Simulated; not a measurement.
# Cu2Ti4S8, LDA: a self-consistent calculation at fixed positions

Program: an electronic-structure code (development build), plane waves with its own PAW datasets. The cell is a slab in vacuum. It was generated, and needn't be a real material.

## Input

Lengths are in Å, energies in eV and positions fractional. Keys for the starting density, mixing and convergence are left out.

```yaml
crystal:
  lattice:
    - [7.11725, 0.0, 0.0]
    - [3.391696, -6.104037, 0.0]
    - [0.0, 0.0, 21.48624338]
  atoms:
    - { symbol: Cu, position: [0.389571, 0.3549, 0.57338727] }
    - { symbol: Cu, position: [0.020008, 0.046369, 0.49752998] }
    - { symbol: Ti, position: [0.521124, 0.554442, 0.39560196] }
    - { symbol: Ti, position: [0.041887, 0.565331, 0.39967349] }
    - { symbol: Ti, position: [0.532463, 0.038163, 0.39696302] }
    - { symbol: Ti, position: [0.655881, 0.741504, 0.53564406] }
    - { symbol: S, position: [0.533243, 0.58933, 0.60390549] }
    - { symbol: S, position: [0.354378, 0.896378, 0.46697241] }
    - { symbol: S, position: [0.562298, 0.069086, 0.59315617] }
    - { symbol: S, position: [0.047105, 0.051107, 0.59283339] }
    - { symbol: S, position: [0.028743, 0.617067, 0.60439804] }
    - { symbol: S, position: [0.869531, 0.889439, 0.45946691] }
    - { symbol: S, position: [0.360457, 0.370946, 0.47186072] }
    - { symbol: S, position: [0.870646, 0.403309, 0.47754687] }
kpoints:
  mp_grid: { grid: [3, 3, 1], shift: [0.5, 0.5, 0.0] }
magnetization:
  spin_polarized: false
scf:
  occupations: { method: fermi_dirac }
  lower_state_search: "off"
hamiltonian:
  pseudopotentials: { kind: paw }
  xc: lda
efield:
  axis: 3
  dipole_correction: true
basis:
  ecutwfc: 420
```

## Result

- Free energy: -29866.5506 eV per cell, -2133.3250 eV per atom (its zero depends on the PAW datasets)
- Energy extrapolated to zero smearing: -29866.1861 eV per cell
- Valence electrons: 134
- k-points at the start of the run: 5
- Spin: not polarised

Electrons near each atom are the smooth valence density's integral over a sphere (radii in Å: Cu 1.40, Ti 1.40, S 1.32). The spheres may overlap, only waves up to 11 Å⁻¹ are summed, and the values aren't ionic charges.

| Atom | Electrons |
|---|---|
| Cu 1 | 19.34 |
| Cu 2 | 19.44 |
| Ti 3 | 10.49 |
| Ti 4 | 10.67 |
| Ti 5 | 10.66 |
| Ti 6 | 11.09 |
| S 7 | 5.18 |
| S 8 | 5.44 |
| S 9 | 5.76 |
| S 10 | 5.06 |
| S 11 | 4.94 |
| S 12 | 5.54 |
| S 13 | 5.31 |
| S 14 | 5.30 |

Long-wave Fourier components of the smooth valence density, as its integral over the cell times exp(-iG·r), in electrons:

| h k l | d, Å | Re | Im |
|---|---|---|---|
| 0 0 1 | 21.486 | -118 | -1.32 |
| 0 0 2 | 10.743 | 77.6 | 0.87 |
| 0 0 3 | 7.162 | -29.8 | 1.72 |
| 1 0 0 | 6.221 | -11.5 | -4.03 |
| 0 1 0 | 6.104 | -2.06 | -1.41 |
| 1 1 0 | 6.075 | -0.80 | 11.6 |
| 1 0 1 | 5.976 | 10.8 | 2.24 |
| 1 0 -1 | 5.976 | 4.47 | 4.54 |
| 0 1 1 | 5.872 | 4.76 | 1.97 |
| 0 1 -1 | 5.872 | -6.55 | 2.07 |
| 1 1 1 | 5.846 | -4.13 | -5.23 |
| 1 1 -1 | 5.846 | 2.41 | -11.6 |
| 1 0 2 | 5.384 | -2.92 | 2.27 |
| 1 0 -2 | 5.384 | 7.54 | -5.45 |

This state isn't known to be the ground state.
